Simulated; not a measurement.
# Mn3O8Ca2, a composed functional: a self-consistent calculation at fixed positions

Program: an electronic-structure code (development build), plane waves with its own PAW datasets. The cell is strained, with displaced atoms. It was generated, and needn't be a real material.

## Input

Lengths are in Å, energies in eV and positions fractional. Keys for the starting density, mixing and convergence are left out.

```yaml
crystal:
  lattice:
    - [-0.004021, 5.81543, 0.003108]
    - [5.358258, -2.9115, 0.023373]
    - [1.601633, -0.003618, -4.538917]
  atoms:
    - { symbol: Mn, position: [0.261447, 0.997106, 0.997087] }
    - { symbol: Mn, position: [0.739018, 0.002855, 0.000169] }
    - { symbol: O, position: [0.608608, 0.2086, 0.043111] }
    - { symbol: O, position: [0.395449, 0.787645, 0.962937] }
    - { symbol: Ca, position: [0.723396, 0.440147, 0.339088] }
    - { symbol: Ca, position: [0.283457, 0.554532, 0.659037] }
    - { symbol: Mn, position: [0.99089, 0.993931, 0.509332] }
    - { symbol: O, position: [0.314211, 0.194344, 0.615001] }
    - { symbol: O, position: [0.132473, 0.809002, 0.394841] }
    - { symbol: O, position: [0.68204, 0.805948, 0.388198] }
    - { symbol: O, position: [0.887356, 0.212158, 0.598992] }
    - { symbol: O, position: [0.0961, 0.191094, 0.10224] }
    - { symbol: O, position: [0.908247, 0.802537, 0.893809] }
kpoints:
  mp_grid: { grid: [4, 4, 4], shift: [0.0, 0.5, 0.5] }
magnetization:
  spin_polarized: false
scf:
  occupations: { method: fermi_dirac }
  lower_state_search: "off"
hamiltonian:
  pseudopotentials: { kind: paw }
  xc: { exchange: { b88: 0.17, rpbe: 0.83 }, correlation: pbesol }
basis:
  ecutwfc: 420
```

## Result

- Free energy: -19942.1015 eV per cell, -1534.0078 eV per atom (its zero depends on the PAW datasets)
- Energy extrapolated to zero smearing: -19941.8520 eV per cell
- Valence electrons: 113
- k-points at the start of the run: 32
- Spin: not polarised

Electrons near each atom are the smooth valence density's integral over a sphere (radii in Å: Mn 1.40, O 0.95, Ca 1.40). The spheres may overlap, only waves up to 11 Å⁻¹ are summed, and the values aren't ionic charges.

| Atom | Electrons |
|---|---|
| Mn 1 | 16.23 |
| Mn 2 | 16.15 |
| O 3 | 5.74 |
| O 4 | 5.74 |
| Ca 5 | 8.75 |
| Ca 6 | 8.76 |
| Mn 7 | 16.64 |
| O 8 | 5.79 |
| O 9 | 5.76 |
| O 10 | 5.80 |
| O 11 | 5.78 |
| O 12 | 5.73 |
| O 13 | 5.75 |

Long-wave Fourier components of the smooth valence density, as its integral over the cell times exp(-iG·r), in electrons:

| h k l | d, Å | Re | Im |
|---|---|---|---|
| 0 1 0 | 5.059 | 37.3 | 0.11 |
| 1 -1 0 | 5.044 | 10.9 | 0.36 |
| 1 0 0 | 5.040 | 12.0 | 0.22 |
| 0 0 1 | 4.546 | 6.54 | 0.71 |
| 0 1 1 | 4.120 | 18.8 | 0.20 |
| 1 -1 -1 | 3.693 | -5.81 | -1.85 |
| 1 0 1 | 3.687 | -4.23 | 0.44 |
| 1 0 -1 | 3.132 | -24.1 | -1.19 |
| 1 -1 1 | 3.131 | -22.6 | 0.81 |
| 0 1 -1 | 2.936 | 15.8 | -0.32 |
| 1 -2 0 | 2.919 | 13.7 | -1.00 |
| 1 1 0 | 2.916 | 15.1 | -0.17 |
| 2 -1 0 | 2.908 | 2.34 | -0.30 |
| 1 -2 -1 | 2.853 | -22.1 | 0.90 |

This state isn't known to be the ground state.
